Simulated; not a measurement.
# Sb3AlLa, r2SCAN: a self-consistent calculation at fixed positions

Program: an electronic-structure code (development build), plane waves with its own PAW datasets. The cell is a known structure type with other elements put in, at an estimated volume. It was generated, and needn't be a real material.

## Input

Lengths are in Å, energies in eV and positions fractional. Keys for the starting density, mixing and convergence are left out.

```yaml
crystal:
  lattice:
    - [4.638962, 0.0, 0.0]
    - [0.0, 4.638962, 0.0]
    - [0.0, 0.0, 4.638962]
  atoms:
    - { symbol: Sb, position: [0.5, 0.0, 0.0] }
    - { symbol: Sb, position: [0.0, 0.5, 0.0] }
    - { symbol: Sb, position: [0.0, 0.0, 0.5] }
    - { symbol: Al, position: [0.0, 0.0, 0.0] }
    - { symbol: La, position: [0.5, 0.5, 0.5] }
kpoints:
  mp_grid: { grid: [4, 4, 4], shift: [0.0, 0.0, 0.0] }
magnetization:
  spin_polarized: false
scf:
  occupations: { method: fermi_dirac }
  lower_state_search: "off"
hamiltonian:
  pseudopotentials: { kind: paw }
  xc: r2scan
basis:
  ecutwfc: 500
```

## Result

- Free energy: -26297.8612 eV per cell, -5259.5722 eV per atom (its zero depends on the PAW datasets)
- Energy extrapolated to zero smearing: -26297.7757 eV per cell
- Valence electrons: 59
- k-points at the start of the run: 10
- Spin: not polarised

Electrons near each atom are the smooth valence density's integral over a sphere (radii in Å: Sb 1.40, Al 1.40, La 1.40). The spheres may overlap, only waves up to 11 Å⁻¹ are summed, and the values aren't ionic charges.

| Atom | Electrons |
|---|---|
| Sb 1 | 13.62 |
| Sb 2 | 13.62 |
| Sb 3 | 13.62 |
| Al 4 | 3.73 |
| La 5 | 8.34 |

Long-wave Fourier components of the smooth valence density, as its integral over the cell times exp(-iG·r), in electrons:

| h k l | d, Å | Re | Im |
|---|---|---|---|
| 0 0 1 | 4.639 | 6.46 | 0.00 |
| 0 1 0 | 4.639 | 6.46 | 0.00 |
| 1 0 0 | 4.639 | 6.46 | 0.00 |
| 0 1 1 | 3.280 | -4.21 | 0.00 |
| 0 1 -1 | 3.280 | -4.21 | 0.00 |
| 1 0 1 | 3.280 | -4.21 | 0.00 |
| 1 0 -1 | 3.280 | -4.21 | 0.00 |
| 1 1 0 | 3.280 | -4.21 | 0.00 |
| 1 -1 0 | 3.280 | -4.21 | 0.00 |
| 1 1 1 | 2.678 | -27.1 | 0.00 |
| 1 1 -1 | 2.678 | -27.1 | 0.00 |
| 1 -1 1 | 2.678 | -27.1 | 0.00 |
| 1 -1 -1 | 2.678 | -27.1 | 0.00 |
| 0 0 2 | 2.320 | 23.1 | 0.00 |

This state isn't known to be the ground state.
